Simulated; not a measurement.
# Mg4Se4Cu4Cl4, a composed functional: a self-consistent calculation at fixed positions

Program: an electronic-structure code (development build), plane waves with its own PAW datasets. The cell is a known structure type with other elements put in, at an estimated volume. It was generated, and needn't be a real material.

## Input

Lengths are in Å, energies in eV and positions fractional. Keys for the starting density, mixing and convergence are left out.

```yaml
crystal:
  lattice:
    - [6.724661, 0.0, 0.0]
    - [0.0, 12.352464, 0.0]
    - [0.0, 0.0, 4.118037]
  atoms:
    - { symbol: Mg, position: [0.10824, 0.2606, 0.0] }
    - { symbol: Mg, position: [0.89176, 0.7394, 0.0] }
    - { symbol: Mg, position: [0.60824, 0.2394, 0.0] }
    - { symbol: Mg, position: [0.39176, 0.7606, 0.0] }
    - { symbol: Se, position: [0.3394, 0.1118, 0.0] }
    - { symbol: Se, position: [0.6606, 0.8882, 0.0] }
    - { symbol: Se, position: [0.8394, 0.3882, 0.0] }
    - { symbol: Se, position: [0.1606, 0.6118, 0.0] }
    - { symbol: Cu, position: [0.2445, 0.0461, 0.5] }
    - { symbol: Cu, position: [0.7555, 0.9539, 0.5] }
    - { symbol: Cu, position: [0.7445, 0.4539, 0.5] }
    - { symbol: Cu, position: [0.2555, 0.5461, 0.5] }
    - { symbol: Cl, position: [0.3545, 0.3767, 0.5] }
    - { symbol: Cl, position: [0.6455, 0.6233, 0.5] }
    - { symbol: Cl, position: [0.8545, 0.1233, 0.5] }
    - { symbol: Cl, position: [0.1455, 0.8767, 0.5] }
kpoints:
  mp_grid: { grid: [3, 2, 5], shift: [0.0, 0.0, 0.0] }
magnetization:
  spin_polarized: false
scf:
  occupations: { method: gaussian, width: 0.0328 }
  lower_state_search: "off"
hamiltonian:
  pseudopotentials: { kind: paw }
  xc: { exchange: { rpw86: 0.81, pbe: 0.19 }, correlation: lda }
basis:
  ecutwfc: 420
```

## Result

- Free energy: -61088.9771 eV per cell, -3818.0611 eV per atom (its zero depends on the PAW datasets)
- Energy extrapolated to zero smearing: -61088.9771 eV per cell
- Valence electrons: 208
- k-points at the start of the run: 12
- Spin: not polarised

Electrons near each atom are the smooth valence density's integral over a sphere (radii in Å: Mg 1.40, Se 1.40, Cu 1.40, Cl 1.28). The spheres may overlap, only waves up to 11 Å⁻¹ are summed, and the values aren't ionic charges.

| Atom | Electrons |
|---|---|
| Mg 1 | 8.99 |
| Mg 2 | 8.99 |
| Mg 3 | 8.99 |
| Mg 4 | 8.99 |
| Se 5 | 15.36 |
| Se 6 | 15.36 |
| Se 7 | 15.36 |
| Se 8 | 15.36 |
| Cu 9 | 18.74 |
| Cu 10 | 18.74 |
| Cu 11 | 18.74 |
| Cu 12 | 18.74 |
| Cl 13 | 6.31 |
| Cl 14 | 6.31 |
| Cl 15 | 6.31 |
| Cl 16 | 6.31 |

Long-wave Fourier components of the smooth valence density, as its integral over the cell times exp(-iG·r), in electrons:

| h k l | d, Å | Re | Im |
|---|---|---|---|
| 0 2 0 | 6.176 | 34.3 | 0.00 |
| 1 1 0 | 5.906 | -12.7 | 0.00 |
| 1 -1 0 | 5.906 | -12.7 | 0.00 |
| 1 2 0 | 4.549 | -62.3 | 0.00 |
| 1 -2 0 | 4.549 | 62.3 | 0.00 |
| 0 0 1 | 4.118 | -1.27 | 0.00 |
| 1 3 0 | 3.511 | 12.1 | 0.00 |
| 1 -3 0 | 3.511 | 12.1 | 0.00 |
| 0 2 1 | 3.426 | -73.8 | 0.00 |
| 0 2 -1 | 3.426 | -73.8 | 0.00 |
| 1 1 1 | 3.378 | -29.8 | 0.00 |
| 1 1 -1 | 3.378 | -29.8 | 0.00 |
| 1 -1 1 | 3.378 | -29.8 | 0.00 |
| 1 -1 -1 | 3.378 | -29.8 | 0.00 |

This state isn't known to be the ground state.
